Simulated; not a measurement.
# Al8N7, r2SCAN: a self-consistent calculation at fixed positions

Program: an electronic-structure code (development build), plane waves with its own PAW datasets. The cell is a crystal's, with a point defect. It was generated, and needn't be a real material.

## Input

Lengths are in Å, energies in eV and positions fractional. Keys for the starting density, mixing and convergence are left out.

```yaml
crystal:
  lattice:
    - [0.0, 4.38389851, 4.38389851]
    - [4.38389851, 0.0, 4.38389851]
    - [4.38389851, 4.38389851, 0.0]
  atoms:
    - { symbol: Al, position: [0.0, 0.0, 0.0] }
    - { symbol: Al, position: [0.0, 0.0, 0.5] }
    - { symbol: Al, position: [0.0, 0.5, 0.0] }
    - { symbol: Al, position: [0.01606086, 0.49464638, 0.49464638], spin: 0.25 }
    - { symbol: Al, position: [0.5, 0.0, 0.0] }
    - { symbol: Al, position: [0.49464638, 0.01606086, 0.49464638], spin: 0.25 }
    - { symbol: Al, position: [0.49464638, 0.49464638, 0.01606086], spin: 0.25 }
    - { symbol: Al, position: [0.49464638, 0.49464638, 0.49464638], spin: 0.25 }
    - { symbol: "N", position: [0.125, 0.125, 0.125] }
    - { symbol: "N", position: [0.125, 0.125, 0.625] }
    - { symbol: "N", position: [0.125, 0.625, 0.125] }
    - { symbol: "N", position: [0.125, 0.625, 0.625] }
    - { symbol: "N", position: [0.625, 0.125, 0.125] }
    - { symbol: "N", position: [0.625, 0.125, 0.625] }
    - { symbol: "N", position: [0.625, 0.625, 0.125] }
kpoints:
  mp_grid: { grid: [4, 4, 4], shift: [0.0, 0.0, 0.0] }
magnetization:
  spin_polarized: true
scf:
  occupations: { method: fermi_dirac, width: 0.0143 }
hamiltonian:
  pseudopotentials: { kind: paw }
  xc: r2scan
basis:
  ecutwfc: 500
```

## Result

- Free energy: -7036.3071 eV per cell, -469.0871 eV per atom (its zero depends on the PAW datasets)
- Energy extrapolated to zero smearing: -7036.3064 eV per cell
- Valence electrons: 59
- k-points at the start of the run: 8
- Spin: collinear, with every site's spin moment under 0.01 μB

Electrons near each atom are the smooth valence density's integral over a sphere (radii in Å: Al 1.40, N 1.02). The spheres may overlap, only waves up to 11 Å⁻¹ are summed, and the values aren't ionic charges.

| Atom | Electrons |
|---|---|
| Al 1 | 3.38 |
| Al 2 | 3.38 |
| Al 3 | 3.38 |
| Al 4 | 3.14 |
| Al 5 | 3.38 |
| Al 6 | 3.14 |
| Al 7 | 3.14 |
| Al 8 | 3.14 |
| N 9 | 5.20 |
| N 10 | 5.20 |
| N 11 | 5.20 |
| N 12 | 5.20 |
| N 13 | 5.20 |
| N 14 | 5.20 |
| N 15 | 5.20 |

Long-wave Fourier components of the smooth valence density, as its integral over the cell times exp(-iG·r), in electrons:

| h k l | d, Å | Re | Im |
|---|---|---|---|
| 0 0 1 | 5.062 | 3.09 | -3.42 |
| 0 1 0 | 5.062 | 3.09 | -3.42 |
| 1 0 0 | 5.062 | 3.09 | -3.42 |
| 1 1 1 | 5.062 | -3.09 | -3.42 |
| 0 1 1 | 4.384 | 0.00 | 4.48 |
| 1 0 1 | 4.384 | 0.00 | 4.48 |
| 1 1 0 | 4.384 | 0.00 | 4.48 |
| 0 1 -1 | 3.100 | -3.57 | 0.00 |
| 1 0 -1 | 3.100 | -3.57 | 0.00 |
| 1 1 2 | 3.100 | 3.57 | 0.00 |
| 1 2 1 | 3.100 | 3.57 | 0.00 |
| 1 -1 0 | 3.100 | -3.57 | 0.00 |
| 2 1 1 | 3.100 | 3.57 | 0.00 |
| 1 1 -1 | 2.644 | 2.18 | -2.24 |

This state isn't known to be the ground state.
